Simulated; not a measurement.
# O8V2C2, a composed functional: a self-consistent calculation at fixed positions

Program: an electronic-structure code (development build), plane waves with its own PAW datasets. The cell is a known structure type with other elements put in, at an estimated volume. It was generated, and needn't be a real material.

## Input

Lengths are in Å, energies in eV and positions fractional. Keys for the starting density, mixing and convergence are left out.

```yaml
crystal:
  lattice:
    - [2.460667, 3.656383, 0.0]
    - [2.460667, -3.656383, 0.0]
    - [0.0, 0.0, -5.911979]
  atoms:
    - { symbol: O, position: [0.2449, 0.7551, 0.9511] }
    - { symbol: O, position: [0.7551, 0.2449, 0.4511] }
    - { symbol: O, position: [0.7551, 0.2449, 0.0489] }
    - { symbol: O, position: [0.2449, 0.7551, 0.5489] }
    - { symbol: V, position: [0.0, 0.0, 0.0] }
    - { symbol: V, position: [0.0, 0.0, 0.5] }
    - { symbol: O, position: [0.7118, 0.7756, 0.75] }
    - { symbol: O, position: [0.2882, 0.2244, 0.25] }
    - { symbol: O, position: [0.7756, 0.7118, 0.25] }
    - { symbol: O, position: [0.2244, 0.2882, 0.75] }
    - { symbol: C, position: [0.351, 0.649, 0.75] }
    - { symbol: C, position: [0.649, 0.351, 0.25] }
kpoints:
  mp_grid: { grid: [5, 5, 3], shift: [0.0, 0.0, 0.0] }
magnetization:
  spin_polarized: false
scf:
  occupations: { method: tetrahedron }
  lower_state_search: "off"
hamiltonian:
  pseudopotentials: { kind: paw }
  xc: { exchange: { slater: 0.51, rpw86: 0.49 }, correlation: lda }
total_charge: -1
basis:
  ecutwfc: 420
```

## Result

- Free energy: -10850.6604 eV per cell, -904.2217 eV per atom (its zero depends on the PAW datasets)
- Valence electrons: 83
- k-points at the start of the run: 18
- Spin: not polarised

Electrons near each atom are the smooth valence density's integral over a sphere (radii in Å: O 0.95, V 1.40, C 1.06). The spheres may overlap, only waves up to 11 Å⁻¹ are summed, and the values aren't ionic charges.

| Atom | Electrons |
|---|---|
| O 1 | 5.91 |
| O 2 | 5.91 |
| O 3 | 5.91 |
| O 4 | 5.91 |
| V 5 | 13.76 |
| V 6 | 13.76 |
| O 7 | 5.89 |
| O 8 | 5.89 |
| O 9 | 5.89 |
| O 10 | 5.89 |
| C 11 | 5.00 |
| C 12 | 5.00 |

Long-wave Fourier components of the smooth valence density, as its integral over the cell times exp(-iG·r), in electrons:

| h k l | d, Å | Re | Im |
|---|---|---|---|
| 1 0 0 | 4.083 | 16.4 | 0.00 |
| 0 1 0 | 4.083 | 16.4 | 0.00 |
| 1 -1 0 | 3.656 | 15.5 | 0.00 |
| 1 0 1 | 3.360 | 9.39 | 0.00 |
| 1 0 -1 | 3.360 | -9.39 | 0.00 |
| 0 1 1 | 3.360 | -9.39 | 0.00 |
| 0 1 -1 | 3.360 | 9.39 | 0.00 |
| 1 -1 1 | 3.110 | -10.5 | 0.00 |
| 1 -1 -1 | 3.110 | 10.5 | 0.00 |
| 0 0 2 | 2.956 | 9.29 | 0.00 |
| 1 1 0 | 2.461 | 17.2 | 0.00 |
| 0 1 2 | 2.394 | 16.5 | 0.00 |
| 0 1 -2 | 2.394 | 16.5 | 0.00 |
| 1 0 2 | 2.394 | 16.5 | 0.00 |

This state isn't known to be the ground state.
